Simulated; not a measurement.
# H9Cs3Bi3, PBE: a self-consistent calculation at fixed positions

Program: an electronic-structure code (development build), plane waves with its own PAW datasets. The cell is a known structure type with other elements put in, then strained and with its atoms displaced. It was generated, and needn't be a real material.

## Input

Lengths are in Å, energies in eV and positions fractional. Keys for the starting density, mixing and convergence are left out.

```yaml
crystal:
  lattice:
    - [3.228335, 5.805631, -0.126195]
    - [-3.412559, 5.911992, -0.093554]
    - [-3.390086, 1.854779, 8.183267]
  atoms:
    - { symbol: H, position: [0.706775, 0.000216, 0.683337] }
    - { symbol: H, position: [0.264877, 0.020388, 0.683844] }
    - { symbol: H, position: [0.695054, 0.600061, 0.693381] }
    - { symbol: H, position: [0.719224, 0.996225, 0.316066] }
    - { symbol: H, position: [0.298939, 0.99404, 0.31828] }
    - { symbol: H, position: [0.289063, 0.405375, 0.306255] }
    - { symbol: H, position: [0.511919, 0.487551, 0.997251] }
    - { symbol: H, position: [0.019322, 0.48962, 0.000686] }
    - { symbol: H, position: [0.500396, 0.011689, 0.007913] }
    - { symbol: Cs, position: [0.025442, 0.994209, 0.010057] }
    - { symbol: Cs, position: [0.209198, 0.581169, 0.629941] }
    - { symbol: Cs, position: [0.810826, 0.412525, 0.380224] }
    - { symbol: Bi, position: [0.509047, 0.989196, 0.488779] }
    - { symbol: Bi, position: [0.375931, 0.236938, 0.133557] }
    - { symbol: Bi, position: [0.628548, 0.754557, 0.870496] }
kpoints:
  mp_grid: { grid: [3, 4, 3], shift: [0.5, 0.0, 0.0] }
magnetization:
  spin_polarized: false
scf:
  occupations: { method: fermi_dirac, width: 0.1177 }
  lower_state_search: "off"
hamiltonian:
  pseudopotentials: { kind: paw }
  xc: pbe
basis:
  ecutwfc: 420
```

## Result

- Free energy: -54339.3813 eV per cell, -3622.6254 eV per atom (its zero depends on the PAW datasets)
- Energy extrapolated to zero smearing: -54339.2808 eV per cell
- Valence electrons: 81
- k-points at the start of the run: 19
- Spin: not polarised

Electrons near each atom are the smooth valence density's integral over a sphere (radii in Å: H 0.66, Cs 1.40, Bi 1.40). The spheres may overlap, only waves up to 11 Å⁻¹ are summed, and the values aren't ionic charges.

| Atom | Electrons |
|---|---|
| H 1 | 0.60 |
| H 2 | 0.58 |
| H 3 | 0.60 |
| H 4 | 0.61 |
| H 5 | 0.62 |
| H 6 | 0.60 |
| H 7 | 0.57 |
| H 8 | 0.61 |
| H 9 | 0.61 |
| Cs 10 | 6.69 |
| Cs 11 | 6.68 |
| Cs 12 | 6.68 |
| Bi 13 | 12.92 |
| Bi 14 | 12.92 |
| Bi 15 | 12.82 |

Long-wave Fourier components of the smooth valence density, as its integral over the cell times exp(-iG·r), in electrons:

| h k l | d, Å | Re | Im |
|---|---|---|---|
| 0 0 1 | 8.199 | 2.42 | -1.34 |
| 1 1 0 | 5.743 | -24.1 | -1.16 |
| 0 1 1 | 5.684 | -22.4 | -2.32 |
| 1 0 0 | 5.517 | -21.2 | -0.41 |
| 0 1 0 | 5.306 | 10.1 | 0.63 |
| 1 0 -1 | 5.224 | 9.35 | -1.80 |
| 1 1 1 | 5.210 | 8.56 | 0.85 |
| 1 1 -1 | 4.321 | -1.96 | -1.49 |
| 0 1 2 | 4.221 | -2.47 | 1.19 |
| 1 0 1 | 4.123 | -3.31 | -0.74 |
| 0 0 2 | 4.099 | 12.4 | 0.83 |
| 0 1 -1 | 3.784 | 17.0 | 1.26 |
| 1 0 -2 | 3.775 | 16.9 | 1.96 |
| 1 1 2 | 3.699 | 15.7 | -3.41 |

This state isn't known to be the ground state.
